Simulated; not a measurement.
# Mn2VGa, PBE: a self-consistent calculation at fixed positions

Program: an electronic-structure code (development build), plane waves with its own PAW datasets. The cell is a crystal's, with a point defect. It was generated, and needn't be a real material.

## Input

Lengths are in Å, energies in eV and positions fractional. Keys for the starting density, mixing and convergence are left out.

```yaml
crystal:
  lattice:
    - [0.013844, 3.016306, 3.001475]
    - [3.046804, 0.007876, 3.007443]
    - [3.002507, 2.977977, 0.052173]
  atoms:
    - { symbol: Mn, position: [0.256779, 0.263195, 0.302677] }
    - { symbol: V, position: [0.751457, 0.774285, 0.752049] }
    - { symbol: Mn, position: [0.519406, 0.477193, 0.519335] }
    - { symbol: Ga, position: [0.00736, 0.051062, 0.919184] }
kpoints:
  mp_grid: { grid: [5, 5, 5], shift: [0.0, 0.0, 0.5] }
magnetization:
  spin_polarized: false
scf:
  occupations: { method: fermi_dirac }
  lower_state_search: "off"
hamiltonian:
  pseudopotentials: { kind: paw }
  xc: pbe
basis:
  ecutwfc: 420
```

## Result

- Free energy: -14491.8197 eV per cell, -3622.9549 eV per atom (its zero depends on the PAW datasets)
- Energy extrapolated to zero smearing: -14491.7072 eV per cell
- Valence electrons: 56
- k-points at the start of the run: 63
- Spin: not polarised

Electrons near each atom are the smooth valence density's integral over a sphere (radii in Å: Mn 1.40, V 1.40, Ga 1.40). The spheres may overlap, only waves up to 11 Å⁻¹ are summed, and the values aren't ionic charges.

| Atom | Electrons |
|---|---|
| Mn 1 | 14.86 |
| V 2 | 12.34 |
| Mn 3 | 14.75 |
| Ga 4 | 12.70 |

Long-wave Fourier components of the smooth valence density, as the integral over the cell of the density times exp(-iG·r), in electrons:

| h k l | d, Å | Re | Im |
|---|---|---|---|
| 1 1 1 | 3.488 | 1.86 | 3.61 |
| 0 1 0 | 3.475 | -1.42 | -6.94 |
| 1 0 0 | 3.467 | -1.83 | -1.20 |
| 0 0 1 | 3.408 | -6.22 | 4.59 |
| 0 1 1 | 3.017 | 1.58 | 7.59 |
| 1 0 1 | 2.993 | 0.20 | 5.57 |
| 1 1 0 | 2.978 | 0.33 | -0.41 |
| 1 2 1 | 2.140 | 27.7 | -7.00 |
| 1 -1 0 | 2.136 | 28.6 | 1.09 |
| 2 1 1 | 2.128 | 27.9 | -5.96 |
| 1 1 2 | 2.114 | 24.8 | -4.05 |
| 1 0 -1 | 2.099 | 27.3 | -1.53 |
| 0 1 -1 | 2.095 | 25.7 | -2.16 |
| 0 2 1 | 1.828 | 1.42 | -0.82 |

This state isn't known to be the ground state. Spin polarisation was switched off, and a magnetic state may lie much lower.
